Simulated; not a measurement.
# Se8Pb6Yb, PBE: a self-consistent calculation at fixed positions

Program: an electronic-structure code (development build), plane waves with its own PAW datasets. The cell is a known structure type with other elements put in, then strained and with its atoms displaced. It was generated, and needn't be a real material.

## Input

Lengths are in Å, energies in eV and positions fractional. Keys for the starting density, mixing and convergence are left out.

```yaml
crystal:
  lattice:
    - [7.518446, -0.153886, -0.022102]
    - [-0.071739, 7.362786, -0.118339]
    - [0.058375, -0.040183, 7.184181]
  atoms:
    - { symbol: Se, position: [0.203263, 0.268455, 0.282946] }
    - { symbol: Se, position: [0.773334, 0.788788, 0.741766] }
    - { symbol: Se, position: [0.397956, 0.126001, 0.700365] }
    - { symbol: Se, position: [0.726593, 0.36026, 0.142782] }
    - { symbol: Se, position: [0.141825, 0.742443, 0.375841] }
    - { symbol: Se, position: [0.598226, 0.835287, 0.266209] }
    - { symbol: Se, position: [0.293386, 0.620565, 0.847209] }
    - { symbol: Se, position: [0.864257, 0.272239, 0.619289] }
    - { symbol: Pb, position: [0.251533, 0.418502, 0.551123] }
    - { symbol: Pb, position: [0.525916, 0.243123, 0.41393] }
    - { symbol: Pb, position: [0.388632, 0.534813, 0.255239] }
    - { symbol: Pb, position: [0.770343, 0.581206, 0.433486] }
    - { symbol: Pb, position: [0.438442, 0.779553, 0.594555] }
    - { symbol: Pb, position: [0.590796, 0.469588, 0.747222] }
    - { symbol: Yb, position: [0.028032, 0.001106, 0.039698] }
kpoints:
  mp_grid: { grid: [3, 3, 3], shift: [0.0, 0.0, 0.0] }
magnetization:
  spin_polarized: false
scf:
  occupations: { method: fermi_dirac }
  lower_state_search: "off"
hamiltonian:
  pseudopotentials: { kind: paw }
  xc: pbe
basis:
  ecutwfc: 420
```

## Result

- Free energy: -128972.4458 eV per cell, -8598.1631 eV per atom (its zero depends on the PAW datasets)
- Energy extrapolated to zero smearing: -128972.2777 eV per cell
- Valence electrons: 236
- k-points at the start of the run: 14
- Spin: not polarised

Electrons near each atom are the smooth valence density's integral over a sphere (radii in Å: Se 1.40, Pb 1.40, Yb 1.40). The spheres may overlap, only waves up to 11 Å⁻¹ are summed, and the values aren't ionic charges.

| Atom | Electrons |
|---|---|
| Se 1 | 15.67 |
| Se 2 | 15.09 |
| Se 3 | 15.25 |
| Se 4 | 15.06 |
| Se 5 | 15.13 |
| Se 6 | 15.11 |
| Se 7 | 15.29 |
| Se 8 | 15.02 |
| Pb 9 | 12.74 |
| Pb 10 | 12.50 |
| Pb 11 | 12.59 |
| Pb 12 | 12.29 |
| Pb 13 | 12.41 |
| Pb 14 | 12.35 |
| Yb 15 | 21.85 |

Long-wave Fourier components of the smooth valence density, as its integral over the cell times exp(-iG·r), in electrons:

| h k l | d, Å | Re | Im |
|---|---|---|---|
| 1 0 0 | 7.517 | -25.0 | -7.56 |
| 0 1 0 | 7.359 | -24.0 | 0.73 |
| 0 0 1 | 7.183 | -36.4 | -6.04 |
| 1 -1 0 | 5.339 | 23.6 | 3.88 |
| 1 0 1 | 5.205 | 17.0 | -5.38 |
| 0 1 -1 | 5.197 | 29.2 | 1.90 |
| 1 1 0 | 5.181 | 22.0 | -3.84 |
| 1 0 -1 | 5.181 | 30.4 | 12.8 |
| 0 1 1 | 5.086 | 16.8 | 5.02 |
| 1 -1 1 | 4.324 | 19.5 | -4.49 |
| 1 -1 -1 | 4.247 | 20.3 | 5.87 |
| 1 1 -1 | 4.226 | 33.9 | -0.58 |
| 1 1 1 | 4.178 | 32.7 | -7.33 |
| 2 0 0 | 3.758 | -21.4 | 0.15 |

This state isn't known to be the ground state.
